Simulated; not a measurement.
# Ag2S6Ta2, PBE: a self-consistent calculation at fixed positions

Program: an electronic-structure code (development build), plane waves with its own PAW datasets. The cell matches entry 1509527 of the Crystallography Open Database, at 1.048 times its volume per atom.

## Input

Lengths are in Å, energies in eV and positions fractional. Keys for the starting density, mixing and convergence are left out.

```yaml
crystal:
  lattice:
    - [3.428377, 0.0, 0.0]
    - [1.714188, -7.14053, 0.0]
    - [0.0, 0.0, -7.869981]
  atoms:
    - { symbol: Ag, position: [0.998, 0.004, 0.75] }
    - { symbol: Ag, position: [0.002, 0.996, 0.25] }
    - { symbol: S, position: [0.893, 0.214, 0.015] }
    - { symbol: S, position: [0.107, 0.786, 0.515] }
    - { symbol: S, position: [0.675, 0.65, 0.836] }
    - { symbol: S, position: [0.325, 0.35, 0.336] }
    - { symbol: Ta, position: [0.2621, 0.4758, 0.012] }
    - { symbol: Ta, position: [0.7379, 0.5242, 0.512] }
    - { symbol: S, position: [0.668, 0.664, 0.186] }
    - { symbol: S, position: [0.332, 0.336, 0.686] }
kpoints:
  mp_grid: { grid: [5, 3, 3], shift: [0.5, 0.5, 0.5] }
magnetization:
  spin_polarized: false
scf:
  occupations: { method: fermi_dirac }
  lower_state_search: "off"
hamiltonian:
  pseudopotentials: { kind: paw }
  xc: pbe
basis:
  ecutwfc: 420
```

## Result

- Free energy: -40464.6050 eV per cell, -4046.4605 eV per atom (its zero depends on the PAW datasets)
- Energy extrapolated to zero smearing: -40464.5978 eV per cell
- Valence electrons: 100
- k-points at the start of the run: 16
- Spin: not polarised

Electrons near each atom are the smooth valence density's integral over a sphere (radii in Å: Ag 1.40, S 1.32, Ta 1.40). The spheres may overlap, only waves up to 11 Å⁻¹ are summed, and the values aren't ionic charges.

| Atom | Electrons |
|---|---|
| Ag 1 | 17.97 |
| Ag 2 | 17.97 |
| S 3 | 5.45 |
| S 4 | 5.45 |
| S 5 | 5.39 |
| S 6 | 5.39 |
| Ta 7 | 11.11 |
| Ta 8 | 11.11 |
| S 9 | 5.36 |
| S 10 | 5.36 |

Long-wave Fourier components of the smooth valence density, as its integral over the cell times exp(-iG·r), in electrons:

| h k l | d, Å | Re | Im |
|---|---|---|---|
| 0 1 0 | 7.141 | 3.69 | 0.00 |
| 0 1 1 | 5.288 | 0.62 | -5.05 |
| 0 1 -1 | 5.288 | -0.62 | -5.05 |
| 0 0 2 | 3.935 | -14.4 | -2.70 |
| 0 2 0 | 3.570 | 31.6 | 0.00 |
| 0 1 2 | 3.446 | -36.7 | 0.98 |
| 0 1 -2 | 3.446 | -36.7 | -0.98 |
| 1 1 0 | 3.334 | 25.0 | 0.00 |
| 1 0 0 | 3.334 | 25.0 | 0.00 |
| 0 2 1 | 3.251 | 1.42 | -3.26 |
| 0 2 -1 | 3.251 | -1.42 | -3.26 |
| 1 0 1 | 3.070 | -0.81 | -5.48 |
| 1 0 -1 | 3.070 | 0.81 | -5.48 |
| 1 1 1 | 3.070 | 0.81 | 5.48 |

This state isn't known to be the ground state.
